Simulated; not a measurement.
# BO2, PBE: a self-consistent calculation at fixed positions

Program: an electronic-structure code (development build), plane waves with its own PAW datasets. The system is an isolated atom, molecule or cluster in a periodic box.

## Input

Lengths are in Å, energies in eV and positions fractional. Keys for the starting density, mixing and convergence are left out.

```yaml
crystal:
  lattice:
    - [9.802484, 0.0, 0.0]
    - [0.0, 9.849073, 0.0]
    - [0.0, 0.0, 11.357406]
  atoms:
    - { symbol: B, position: [0.454454516, 0.487802246, 0.495028789], spin: 0.3333 }
    - { symbol: O, position: [0.545545484, 0.466675558, 0.40839646], spin: 0.3333 }
    - { symbol: O, position: [0.498912323, 0.533324442, 0.59160354], spin: 0.3333 }
kpoints:
  mp_grid: { grid: [1, 1, 1], shift: [0.0, 0.0, 0.0] }
magnetization:
  spin_polarized: true
scf:
  occupations: { method: fermi_dirac }
hamiltonian:
  pseudopotentials: { kind: paw }
  xc: pbe
basis:
  ecutwfc: 420
```

## Result

- Free energy: -1287.2007 eV per cell, -429.0669 eV per atom (its zero depends on the PAW datasets)
- Energy extrapolated to zero smearing: -1287.1972 eV per cell
- Valence electrons: 15
- k-points at the start of the run: 1
- Spin: collinear
- Total spin moment of the cell: about 1.0 μB

Electrons near each atom are the smooth valence density's integral over a sphere (radii in Å: B 1.15, O 0.95). The spheres may overlap, only waves up to 11 Å⁻¹ are summed, and the values aren't ionic charges. The spin moments are the program's own, from other spheres that don't overlap.

| Atom | Electrons | Spin moment, μB |
|---|---|---|
| B 1 | 4.78 | -0.03 |
| O 2 | 5.57 | 0.39 |
| O 3 | 5.69 | 0.27 |

Long-wave Fourier components of the smooth valence density, as its integral over the cell times exp(-iG·r), in electrons:

| h k l | d, Å | Re | Im |
|---|---|---|---|
| 0 0 1 | 11.357 | -12.5 | -0.05 |
| 0 1 0 | 9.849 | -14.1 | -0.15 |
| 1 0 0 | 9.803 | -14.1 | 1.08 |
| 0 1 1 | 7.441 | 10.5 | 0.19 |
| 0 1 -1 | 7.441 | 13.1 | 0.11 |
| 1 0 1 | 7.421 | 12.7 | -0.89 |
| 1 0 -1 | 7.421 | 10.8 | -0.71 |
| 1 1 0 | 6.948 | 13.6 | -0.93 |
| 1 -1 0 | 6.948 | 12.9 | -1.11 |
| 1 1 1 | 5.927 | -11.0 | 0.58 |
| 1 1 -1 | 5.927 | -11.7 | 0.76 |
| 1 -1 1 | 5.927 | -13.0 | 1.12 |
| 1 -1 -1 | 5.927 | -8.67 | 0.60 |
| 0 0 2 | 5.679 | 6.51 | 0.08 |

This state isn't known to be the ground state.
